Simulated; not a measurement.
# RbWN3O6, r2SCAN: a self-consistent calculation at fixed positions

Program: an electronic-structure code (development build), plane waves with its own PAW datasets. The cell is a known structure type with other elements put in, at an estimated volume. It was generated, and needn't be a real material.

## Input

Lengths are in Å, energies in eV and positions fractional. Keys for the starting density, mixing and convergence are left out.

```yaml
crystal:
  lattice:
    - [5.35856557, 0.0, 0.0]
    - [0.0, 5.35856557, 0.0]
    - [0.0, 0.0, 5.35856557]
  atoms:
    - { symbol: Rb, position: [0.0, 0.0, 0.0] }
    - { symbol: W, position: [0.5, 0.5, 0.5] }
    - { symbol: "N", position: [0.0, 0.5, 0.5] }
    - { symbol: "N", position: [0.5, 0.0, 0.5] }
    - { symbol: "N", position: [0.5, 0.5, 0.0] }
    - { symbol: O, position: [0.0, 0.24, 0.5] }
    - { symbol: O, position: [0.0, 0.76, 0.5] }
    - { symbol: O, position: [0.5, 0.0, 0.24] }
    - { symbol: O, position: [0.5, 0.0, 0.76] }
    - { symbol: O, position: [0.24, 0.5, 0.0] }
    - { symbol: O, position: [0.76, 0.5, 0.0] }
kpoints:
  mp_grid: { grid: [4, 4, 4], shift: [0.0, 0.0, 0.0] }
magnetization:
  spin_polarized: false
scf:
  occupations: { method: fermi_dirac, width: 0.0543 }
  lower_state_search: "off"
hamiltonian:
  pseudopotentials: { kind: paw }
  xc: r2scan
basis:
  ecutwfc: 500
```

## Result

- Free energy: -18210.8477 eV per cell, -1655.5316 eV per atom (its zero depends on the PAW datasets)
- Energy extrapolated to zero smearing: -18210.7625 eV per cell
- Valence electrons: 74
- k-points at the start of the run: 11
- Spin: not polarised

Electrons near each atom are the smooth valence density's integral over a sphere (radii in Å: Rb 1.40, W 1.40, N 1.02, O 0.95). The spheres may overlap, only waves up to 11 Å⁻¹ are summed, and the values aren't ionic charges.

| Atom | Electrons |
|---|---|
| Rb 1 | 7.47 |
| W 2 | 11.72 |
| N 3 | 5.15 |
| N 4 | 5.15 |
| N 5 | 5.15 |
| O 6 | 5.61 |
| O 7 | 5.61 |
| O 8 | 5.61 |
| O 9 | 5.61 |
| O 10 | 5.61 |
| O 11 | 5.61 |

Long-wave Fourier components of the smooth valence density, as its integral over the cell times exp(-iG·r), in electrons:

| h k l | d, Å | Re | Im |
|---|---|---|---|
| 0 0 1 | 5.359 | -7.72 | 0.00 |
| 0 1 0 | 5.359 | -7.72 | 0.00 |
| 1 0 0 | 5.359 | -7.72 | 0.00 |
| 0 1 1 | 3.789 | 0.87 | 0.00 |
| 0 1 -1 | 3.789 | 0.87 | 0.00 |
| 1 0 1 | 3.789 | 0.87 | 0.00 |
| 1 0 -1 | 3.789 | 0.87 | 0.00 |
| 1 1 0 | 3.789 | 0.87 | 0.00 |
| 1 -1 0 | 3.789 | 0.87 | 0.00 |
| 1 1 1 | 3.094 | 4.68 | 0.00 |
| 1 1 -1 | 3.094 | 4.68 | 0.00 |
| 1 -1 1 | 3.094 | 4.68 | 0.00 |
| 1 -1 -1 | 3.094 | 4.68 | 0.00 |
| 0 0 2 | 2.679 | 26.0 | 0.00 |

This state isn't known to be the ground state.
